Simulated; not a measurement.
# Al4Ni4, PBE: a self-consistent calculation at fixed positions

Program: an electronic-structure code (development build), plane waves with its own PAW datasets. The cell is strained, with displaced atoms. It was generated, and needn't be a real material.

## Input

Lengths are in Å, energies in eV and positions fractional. Keys for the starting density, mixing and convergence are left out.

```yaml
crystal:
  lattice:
    - [2.824563, 2.840071, -2.849805]
    - [-2.881235, 2.935948, 2.88901]
    - [2.939167, -0.008733, 2.955675]
  atoms:
    - { symbol: Al, position: [0.962809, 0.993873, 0.99608] }
    - { symbol: Al, position: [0.521993, 0.548414, 0.973798] }
    - { symbol: Al, position: [0.79961, 0.229785, 0.494606] }
    - { symbol: Al, position: [0.28851, 0.75749, 0.407488] }
    - { symbol: Ni, position: [0.286151, 0.307628, 0.477431] }
    - { symbol: Ni, position: [0.765509, 0.788816, 0.534433] }
    - { symbol: Ni, position: [0.557125, 0.008884, 0.03074] }
    - { symbol: Ni, position: [0.993736, 0.559906, 0.028531] }
kpoints:
  mp_grid: { grid: [4, 4, 4], shift: [0.5, 0.5, 0.5] }
magnetization:
  spin_polarized: false
scf:
  occupations: { method: fermi_dirac }
  lower_state_search: "off"
hamiltonian:
  pseudopotentials: { kind: paw }
  xc: pbe
basis:
  ecutwfc: 420
```

## Result

- Free energy: -25510.8989 eV per cell, -3188.8624 eV per atom (its zero depends on the PAW datasets)
- Energy extrapolated to zero smearing: -25510.8584 eV per cell
- Valence electrons: 84
- k-points at the start of the run: 32
- Spin: not polarised

Electrons near each atom are the smooth valence density's integral over a sphere (radii in Å: Al 1.40, Ni 1.38). The spheres may overlap, only waves up to 11 Å⁻¹ are summed, and the values aren't ionic charges.

| Atom | Electrons |
|---|---|
| Al 1 | 3.03 |
| Al 2 | 2.70 |
| Al 3 | 2.69 |
| Al 4 | 2.86 |
| Ni 5 | 17.88 |
| Ni 6 | 18.21 |
| Ni 7 | 18.24 |
| Ni 8 | 18.04 |

Long-wave Fourier components of the smooth valence density, as its integral over the cell times exp(-iG·r), in electrons:

| h k l | d, Å | Re | Im |
|---|---|---|---|
| 0 1 0 | 4.754 | -0.34 | 6.16 |
| 1 0 0 | 4.649 | -0.95 | 7.14 |
| 0 0 1 | 4.168 | 0.21 | -5.17 |
| 1 -1 0 | 4.045 | 1.82 | 4.02 |
| 0 1 -1 | 3.134 | 6.14 | 3.42 |
| 0 1 1 | 3.134 | -1.22 | 5.35 |
| 1 0 -1 | 3.114 | 6.82 | 4.68 |
| 1 0 1 | 3.093 | -1.61 | 6.17 |
| 1 -1 -1 | 2.911 | -48.9 | -11.4 |
| 1 -1 1 | 2.895 | -49.4 | 0.81 |
| 1 1 0 | 2.887 | -47.0 | 21.6 |
| 1 -2 0 | 2.466 | -4.52 | 11.2 |
| 2 -1 0 | 2.422 | -3.11 | -12.6 |
| 1 1 -1 | 2.378 | -2.70 | -4.89 |

This state isn't known to be the ground state.
